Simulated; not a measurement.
# Dy2Cs2Se6Zn2, a composed functional: a self-consistent calculation at fixed positions

Program: an electronic-structure code (development build), plane waves with its own PAW datasets. The cell matches entry 4317672 of the Crystallography Open Database, at 0.983 times its volume per atom.

## Input

Lengths are in Å, energies in eV and positions fractional. Keys for the starting density, mixing and convergence are left out.

```yaml
crystal:
  lattice:
    - [4.104006, 0.0, 0.0]
    - [2.052003, -7.837297, 0.0]
    - [0.0, 0.0, -10.846059]
  atoms:
    - { symbol: Dy, position: [0.0, 0.0, 0.0] }
    - { symbol: Dy, position: [0.0, 0.0, 0.5] }
    - { symbol: Cs, position: [0.74096, 0.51808, 0.75] }
    - { symbol: Cs, position: [0.25904, 0.48192, 0.25] }
    - { symbol: Se, position: [0.38134, 0.23732, 0.94178] }
    - { symbol: Se, position: [0.61866, 0.76268, 0.44178] }
    - { symbol: Se, position: [0.61866, 0.76268, 0.05822] }
    - { symbol: Se, position: [0.38134, 0.23732, 0.55822] }
    - { symbol: Se, position: [0.05468, 0.89064, 0.75] }
    - { symbol: Se, position: [0.94532, 0.10936, 0.25] }
    - { symbol: Zn, position: [0.4601, 0.0798, 0.75] }
    - { symbol: Zn, position: [0.5399, 0.9202, 0.25] }
kpoints:
  mp_grid: { grid: [5, 3, 2], shift: [0.0, 0.5, 0.5] }
magnetization:
  spin_polarized: false
scf:
  occupations: { method: methfessel_paxton, width: 0.0746 }
  lower_state_search: "off"
hamiltonian:
  pseudopotentials: { kind: paw }
  xc: { exchange: b88, correlation: vwn5 }
basis:
  ecutwfc: 420
```

## Result

- Free energy: -72788.9901 eV per cell, -6065.7492 eV per atom (its zero depends on the PAW datasets)
- Energy extrapolated to zero smearing: -72788.9796 eV per cell
- Valence electrons: 178
- k-points at the start of the run: 8
- Spin: not polarised

Electrons near each atom are the smooth valence density's integral over a sphere (radii in Å: Dy 1.40, Cs 1.40, Se 1.40, Zn 1.40). The spheres may overlap, only waves up to 11 Å⁻¹ are summed, and the values aren't ionic charges.

| Atom | Electrons |
|---|---|
| Dy 1 | 17.88 |
| Dy 2 | 17.88 |
| Cs 3 | 6.69 |
| Cs 4 | 6.69 |
| Se 5 | 15.16 |
| Se 6 | 15.16 |
| Se 7 | 15.16 |
| Se 8 | 15.16 |
| Se 9 | 15.19 |
| Se 10 | 15.19 |
| Zn 11 | 11.40 |
| Zn 12 | 11.40 |

Long-wave Fourier components of the smooth valence density, as its integral over the cell times exp(-iG·r), in electrons:

| h k l | d, Å | Re | Im |
|---|---|---|---|
| 0 1 0 | 7.837 | 69.6 | 0.00 |
| 0 1 1 | 6.352 | 11.3 | 0.00 |
| 0 1 -1 | 6.352 | -11.3 | 0.00 |
| 0 0 2 | 5.423 | 14.3 | 0.00 |
| 0 1 2 | 4.460 | 6.91 | 0.00 |
| 0 1 -2 | 4.460 | 6.91 | 0.00 |
| 1 0 0 | 3.970 | -2.74 | 0.00 |
| 1 1 0 | 3.970 | -2.74 | 0.00 |
| 0 2 0 | 3.919 | 3.51 | 0.00 |
| 1 0 1 | 3.728 | 16.5 | 0.00 |
| 1 0 -1 | 3.728 | -16.5 | 0.00 |
| 1 1 1 | 3.728 | -16.5 | 0.00 |
| 1 1 -1 | 3.728 | 16.5 | 0.00 |
| 0 2 1 | 3.686 | -3.85 | 0.00 |

This state isn't known to be the ground state.
